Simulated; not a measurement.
# O6F2Sn4B2, PBE: a self-consistent calculation at fixed positions

Program: an electronic-structure code (development build), plane waves with its own PAW datasets. The cell is a known structure type with other elements put in, then strained and with its atoms displaced. It was generated, and needn't be a real material.

## Input

Lengths are in Å, energies in eV and positions fractional. Keys for the starting density, mixing and convergence are left out.

```yaml
crystal:
  lattice:
    - [4.677933, 2.626202, 0.057551]
    - [4.71688, -2.693647, 0.100583]
    - [2.951521, 0.058192, -10.023575]
  atoms:
    - { symbol: O, position: [0.066185, 0.930934, 0.253113] }
    - { symbol: O, position: [0.937159, 0.066762, 0.747148] }
    - { symbol: F, position: [0.499277, 0.989936, 0.000394] }
    - { symbol: F, position: [0.99404, 0.50697, 0.501696] }
    - { symbol: Sn, position: [0.428168, 0.934217, 0.185627] }
    - { symbol: Sn, position: [0.061211, 0.567442, 0.320398] }
    - { symbol: Sn, position: [0.555737, 0.068827, 0.818435] }
    - { symbol: Sn, position: [0.943953, 0.435869, 0.679562] }
    - { symbol: B, position: [0.757628, 0.239048, 0.254194] }
    - { symbol: B, position: [0.25557, 0.744958, 0.749866] }
    - { symbol: O, position: [0.556844, 0.74175, 0.750506] }
    - { symbol: O, position: [0.258597, 0.444663, 0.749564] }
    - { symbol: O, position: [0.43484, 0.241872, 0.251765] }
    - { symbol: O, position: [0.74108, 0.562294, 0.251777] }
kpoints:
  mp_grid: { grid: [4, 4, 2], shift: [0.0, 0.0, 0.0] }
magnetization:
  spin_polarized: false
scf:
  occupations: { method: fermi_dirac }
  lower_state_search: "off"
hamiltonian:
  pseudopotentials: { kind: paw }
  xc: pbe
basis:
  ecutwfc: 420
```

## Result

- Free energy: -29413.5824 eV per cell, -2100.9702 eV per atom (its zero depends on the PAW datasets)
- Energy extrapolated to zero smearing: -29413.4456 eV per cell
- Valence electrons: 112
- k-points at the start of the run: 20
- Spin: not polarised

Electrons near each atom are the smooth valence density's integral over a sphere (radii in Å: O 0.95, F 0.96, Sn 1.40, B 1.15). The spheres may overlap, only waves up to 11 Å⁻¹ are summed, and the values aren't ionic charges.

| Atom | Electrons |
|---|---|
| O 1 | 5.85 |
| O 2 | 5.76 |
| F 3 | 6.91 |
| F 4 | 6.96 |
| Sn 5 | 13.19 |
| Sn 6 | 13.12 |
| Sn 7 | 13.07 |
| Sn 8 | 13.18 |
| B 9 | 2.79 |
| B 10 | 2.99 |
| O 11 | 5.79 |
| O 12 | 5.81 |
| O 13 | 5.77 |
| O 14 | 5.76 |

Long-wave Fourier components of the smooth valence density, as its integral over the cell times exp(-iG·r), in electrons:

| h k l | d, Å | Re | Im |
|---|---|---|---|
| 0 0 1 | 10.071 | -1.02 | -0.10 |
| 0 0 2 | 5.035 | -52.8 | 0.61 |
| 0 1 0 | 4.623 | -0.23 | 0.91 |
| 1 1 1 | 4.615 | -0.33 | -0.73 |
| 1 0 0 | 4.550 | -0.38 | -1.39 |
| 1 1 0 | 4.528 | -34.6 | -0.79 |
| 0 1 1 | 4.411 | 37.4 | -1.06 |
| 1 0 1 | 4.397 | -36.6 | -0.75 |
| 0 1 -1 | 4.019 | 18.1 | 1.00 |
| 1 0 -1 | 3.935 | -19.6 | -0.25 |
| 1 1 2 | 3.927 | -22.1 | 0.08 |
| 1 1 -1 | 3.771 | 0.95 | -0.77 |
| 1 0 2 | 3.654 | 0.81 | 0.54 |
| 0 1 2 | 3.634 | -0.60 | 0.58 |

This state isn't known to be the ground state.
